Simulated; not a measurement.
# Ce2F2S2, a composed functional: a self-consistent calculation at fixed positions

Program: an electronic-structure code (development build), plane waves with its own PAW datasets. The cell is a known structure type with other elements put in, at an estimated volume. It was generated, and needn't be a real material.

## Input

Lengths are in Å, energies in eV and positions fractional. Keys for the starting density, mixing and convergence are left out.

```yaml
crystal:
  lattice:
    - [3.977136, 0.0, 0.0]
    - [0.0, 3.977136, 0.0]
    - [0.0, 0.0, 6.99234]
  atoms:
    - { symbol: Ce, position: [0.25, 0.25, 0.2303], spin: 1.0 }
    - { symbol: Ce, position: [0.75, 0.75, 0.7697], spin: 1.0 }
    - { symbol: F, position: [0.75, 0.25, 0.0] }
    - { symbol: F, position: [0.25, 0.75, 0.0] }
    - { symbol: S, position: [0.25, 0.25, 0.6478] }
    - { symbol: S, position: [0.75, 0.75, 0.3522] }
kpoints:
  mp_grid: { grid: [5, 5, 3], shift: [0, 0, 0] }
magnetization:
  spin_polarized: true
scf:
  occupations: { method: fermi_dirac, width: 0.0866 }
hamiltonian:
  pseudopotentials: { kind: paw }
  xc:
    exchange: pbe
    correlation: pbe
    exx: { coeff: 0.358, omega: 0.202 }
basis:
  ecutwfc: 420
```

## Result

- Free energy: -16597.5328 eV per cell, -2766.2555 eV per atom (its zero depends on the PAW datasets)
- Energy extrapolated to zero smearing: -16597.5328 eV per cell
- Valence electrons: 50
- k-points at the start of the run: 12
- Spin: collinear
- Total spin moment of the cell: about 2.0 μB

Electrons near each atom are the smooth valence density's integral over a sphere (radii in Å: Ce 1.40, F 0.96, S 1.32). The spheres may overlap, only waves up to 11 Å⁻¹ are summed, and the values aren't ionic charges. The spin moments are the program's own, from other spheres that don't overlap.

| Atom | Electrons | Spin moment, μB |
|---|---|---|
| Ce 1 | 9.15 | 0.96 |
| Ce 2 | 9.15 | 0.96 |
| F 3 | 6.78 | 0.00 |
| F 4 | 6.78 | 0.00 |
| S 5 | 5.46 | -0.01 |
| S 6 | 5.46 | -0.01 |

Long-wave Fourier components of the smooth valence density, as its integral over the cell times exp(-iG·r), in electrons:

| h k l | d, Å | Re | Im |
|---|---|---|---|
| 0 0 1 | 6.992 | 9.47 | 0.00 |
| 0 0 2 | 3.496 | -1.21 | 0.00 |
| 0 1 1 | 3.457 | -5.71 | 0.00 |
| 0 1 -1 | 3.457 | 5.71 | 0.00 |
| 1 0 1 | 3.457 | -5.71 | 0.00 |
| 1 0 -1 | 3.457 | 5.71 | 0.00 |
| 1 1 0 | 2.812 | -2.28 | 0.00 |
| 1 -1 0 | 2.812 | 2.28 | 0.00 |
| 0 1 2 | 2.626 | -5.67 | 0.00 |
| 0 1 -2 | 2.626 | 5.67 | 0.00 |
| 1 0 2 | 2.626 | -5.67 | 0.00 |
| 1 0 -2 | 2.626 | 5.67 | 0.00 |
| 1 1 1 | 2.609 | 11.7 | 0.00 |
| 1 1 -1 | 2.609 | 11.7 | 0.00 |

This state isn't known to be the ground state. An open f shell has many self-consistent states, and a run often ends in a higher one.
